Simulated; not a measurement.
# Pt4Cu12, PBE: a self-consistent calculation at fixed positions

Program: an electronic-structure code (development build), plane waves with its own PAW datasets. The cell is strained, with displaced atoms. It was generated, and needn't be a real material.

## Input

Lengths are in Å, energies in eV and positions fractional. Keys for the starting density, mixing and convergence are left out.

```yaml
crystal:
  lattice:
    - [3.65428, 0.002495, -3.667552]
    - [0.003166, 7.320262, -0.001824]
    - [3.671016, 0.000671, 3.684288]
  atoms:
    - { symbol: Pt, position: [0.990426, 0.979602, 0.986389] }
    - { symbol: Pt, position: [0.006772, 0.500785, 0.015353] }
    - { symbol: Pt, position: [0.504704, 0.989627, 0.502683] }
    - { symbol: Pt, position: [0.51732, 0.483934, 0.513629] }
    - { symbol: Cu, position: [0.252499, 0.251456, 0.782511] }
    - { symbol: Cu, position: [0.255388, 0.749698, 0.760886] }
    - { symbol: Cu, position: [0.762675, 0.245687, 0.247831] }
    - { symbol: Cu, position: [0.757393, 0.73808, 0.27873] }
    - { symbol: Cu, position: [0.991371, 0.992896, 0.469406] }
    - { symbol: Cu, position: [0.005503, 0.506588, 0.470002] }
    - { symbol: Cu, position: [0.484568, 0.015045, 0.027947] }
    - { symbol: Cu, position: [0.490819, 0.489144, 0.007458] }
    - { symbol: Cu, position: [0.263422, 0.282249, 0.243] }
    - { symbol: Cu, position: [0.238378, 0.758263, 0.233855] }
    - { symbol: Cu, position: [0.736113, 0.246009, 0.730309] }
    - { symbol: Cu, position: [0.760416, 0.755345, 0.728565] }
kpoints:
  mp_grid: { grid: [4, 3, 4], shift: [0.0, 0.5, 0.5] }
magnetization:
  spin_polarized: false
scf:
  occupations: { method: fermi_dirac }
  lower_state_search: "off"
hamiltonian:
  pseudopotentials: { kind: paw }
  xc: pbe
basis:
  ecutwfc: 420
```

## Result

- Free energy: -129594.1459 eV per cell, -8099.6341 eV per atom (its zero depends on the PAW datasets)
- Energy extrapolated to zero smearing: -129594.0336 eV per cell
- Valence electrons: 300
- k-points at the start of the run: 24
- Spin: not polarised

Electrons near each atom are the smooth valence density's integral over a sphere (radii in Å: Pt 1.40, Cu 1.40). The spheres may overlap, only waves up to 11 Å⁻¹ are summed, and the values aren't ionic charges.

| Atom | Electrons |
|---|---|
| Pt 1 | 17.24 |
| Pt 2 | 17.27 |
| Pt 3 | 17.19 |
| Pt 4 | 17.28 |
| Cu 5 | 18.86 |
| Cu 6 | 18.94 |
| Cu 7 | 18.94 |
| Cu 8 | 19.05 |
| Cu 9 | 18.88 |
| Cu 10 | 19.02 |
| Cu 11 | 18.86 |
| Cu 12 | 18.97 |
| Cu 13 | 19.11 |
| Cu 14 | 19.02 |
| Cu 15 | 18.96 |
| Cu 16 | 19.01 |

Long-wave Fourier components of the smooth valence density, as its integral over the cell times exp(-iG·r), in electrons:

| h k l | d, Å | Re | Im |
|---|---|---|---|
| 0 1 0 | 7.320 | -2.82 | 0.51 |
| 0 0 1 | 5.201 | 0.15 | -9.25 |
| 1 0 0 | 5.177 | 0.87 | -0.03 |
| 0 1 1 | 4.240 | -0.86 | -2.93 |
| 0 1 -1 | 4.239 | 0.00 | -9.76 |
| 1 1 0 | 4.229 | 0.24 | 14.6 |
| 1 -1 0 | 4.225 | 0.06 | -6.68 |
| 1 0 -1 | 3.676 | -10.9 | -10.7 |
| 1 0 1 | 3.663 | -12.2 | -24.3 |
| 0 2 0 | 3.660 | -11.8 | 11.8 |
| 1 1 -1 | 3.286 | 1.15 | -1.87 |
| 1 -1 -1 | 3.284 | -1.64 | -6.32 |
| 1 1 1 | 3.277 | 2.73 | 6.77 |
| 1 -1 1 | 3.274 | -0.67 | 3.06 |

This state isn't known to be the ground state.
